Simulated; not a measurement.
# Cl2GdAu2, a composed functional: a self-consistent calculation at fixed positions

Program: an electronic-structure code (development build), plane waves with its own PAW datasets. The cell is a known structure type with other elements put in, at an estimated volume. It was generated, and needn't be a real material.

## Input

Lengths are in Å, energies in eV and positions fractional. Keys for the starting density, mixing and convergence are left out.

```yaml
crystal:
  lattice:
    - [0.0, 4.63190757, 0.0]
    - [4.63190757, 0.0, 0.0]
    - [2.31595328, 2.31595328, -5.37415916]
  atoms:
    - { symbol: Cl, position: [0.38, 0.38, 0.24] }
    - { symbol: Cl, position: [0.62, 0.62, 0.76] }
    - { symbol: Gd, position: [0.0, 0.0, 0.0] }
    - { symbol: Au, position: [0.75, 0.25, 0.5] }
    - { symbol: Au, position: [0.25, 0.75, 0.5] }
kpoints:
  mp_grid: { grid: [4, 4, 4], shift: [0.0, 0.0, 0.0] }
magnetization:
  spin_polarized: false
scf:
  occupations: { method: fermi_dirac, width: 0.0172 }
  lower_state_search: "off"
hamiltonian:
  pseudopotentials: { kind: paw }
  xc: { exchange: { slater: 0.9, rpbe: 0.1 }, correlation: lyp }
basis:
  ecutwfc: 420
```

## Result

- Free energy: -36726.4625 eV per cell, -7345.2925 eV per atom (its zero depends on the PAW datasets)
- Energy extrapolated to zero smearing: -36726.4022 eV per cell
- Valence electrons: 70
- k-points at the start of the run: 13
- Spin: not polarised

Electrons near each atom are the smooth valence density's integral over a sphere (radii in Å: Cl 1.28, Gd 1.40, Au 1.40). The spheres may overlap, only waves up to 11 Å⁻¹ are summed, and the values aren't ionic charges.

| Atom | Electrons |
|---|---|
| Cl 1 | 6.17 |
| Cl 2 | 6.17 |
| Gd 3 | 15.67 |
| Au 4 | 17.72 |
| Au 5 | 17.72 |

Long-wave Fourier components of the smooth valence density, as its integral over the cell times exp(-iG·r), in electrons:

| h k l | d, Å | Re | Im |
|---|---|---|---|
| 0 0 1 | 5.374 | -17.1 | 0.00 |
| 0 1 1 | 4.254 | 6.04 | 0.00 |
| 1 0 1 | 4.254 | 6.04 | 0.00 |
| 0 1 0 | 4.254 | 6.04 | 0.00 |
| 1 0 0 | 4.254 | 6.04 | 0.00 |
| 1 1 1 | 3.275 | -6.12 | 0.00 |
| 1 -1 0 | 3.275 | -6.12 | 0.00 |
| 0 1 2 | 2.834 | 14.0 | 0.00 |
| 1 0 2 | 2.834 | 14.0 | 0.00 |
| 0 1 -1 | 2.834 | 14.0 | 0.00 |
| 1 0 -1 | 2.834 | 14.0 | 0.00 |
| 1 1 0 | 2.797 | 32.3 | 0.00 |
| 1 1 2 | 2.797 | 32.3 | 0.00 |
| 1 -1 1 | 2.797 | 32.3 | 0.00 |

This state isn't known to be the ground state.
